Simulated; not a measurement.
# In3ZnN, a composed functional: a self-consistent calculation at fixed positions

Program: an electronic-structure code (development build), plane waves with its own PAW datasets. The cell is a known structure type with other elements put in, at an estimated volume. It was generated, and needn't be a real material.

## Input

Lengths are in Å, energies in eV and positions fractional. Keys for the starting density, mixing and convergence are left out.

```yaml
crystal:
  lattice:
    - [4.618125, 0.0, 0.0]
    - [0.0, 4.618125, 0.0]
    - [0.0, 0.0, 4.618125]
  atoms:
    - { symbol: In, position: [0.0, 0.5, 0.5] }
    - { symbol: In, position: [0.5, 0.0, 0.5] }
    - { symbol: In, position: [0.5, 0.5, 0.0] }
    - { symbol: Zn, position: [0.0, 0.0, 0.0] }
    - { symbol: "N", position: [0.5, 0.5, 0.5] }
kpoints:
  mp_grid: { grid: [4, 4, 4], shift: [0.0, 0.0, 0.0] }
magnetization:
  spin_polarized: false
scf:
  occupations: { method: fermi_dirac }
  lower_state_search: "off"
hamiltonian:
  pseudopotentials: { kind: paw }
  xc: { exchange: slater, correlation: none }
basis:
  ecutwfc: 420
```

## Result

- Free energy: -19520.8705 eV per cell, -3904.1741 eV per atom (its zero depends on the PAW datasets)
- Energy extrapolated to zero smearing: -19520.8460 eV per cell
- Valence electrons: 56
- k-points at the start of the run: 10
- Spin: not polarised

Electrons near each atom are the smooth valence density's integral over a sphere (radii in Å: In 1.40, Zn 1.40, N 1.02). The spheres may overlap, only waves up to 11 Å⁻¹ are summed, and the values aren't ionic charges.

| Atom | Electrons |
|---|---|
| In 1 | 11.46 |
| In 2 | 11.46 |
| In 3 | 11.46 |
| Zn 4 | 10.97 |
| N 5 | 4.73 |

Long-wave Fourier components of the smooth valence density, as its integral over the cell times exp(-iG·r), in electrons:

| h k l | d, Å | Re | Im |
|---|---|---|---|
| 0 0 1 | 4.618 | -4.12 | 0.00 |
| 0 1 0 | 4.618 | -4.12 | 0.00 |
| 1 0 0 | 4.618 | -4.12 | 0.00 |
| 0 1 1 | 3.265 | 4.31 | 0.00 |
| 0 1 -1 | 3.265 | 4.31 | 0.00 |
| 1 0 1 | 3.265 | 4.31 | 0.00 |
| 1 0 -1 | 3.265 | 4.31 | 0.00 |
| 1 1 0 | 3.265 | 4.31 | 0.00 |
| 1 -1 0 | 3.265 | 4.31 | 0.00 |
| 1 1 1 | 2.666 | 24.9 | 0.00 |
| 1 1 -1 | 2.666 | 24.9 | 0.00 |
| 1 -1 1 | 2.666 | 24.9 | 0.00 |
| 1 -1 -1 | 2.666 | 24.9 | 0.00 |
| 0 0 2 | 2.309 | 26.8 | 0.00 |

This state isn't known to be the ground state.
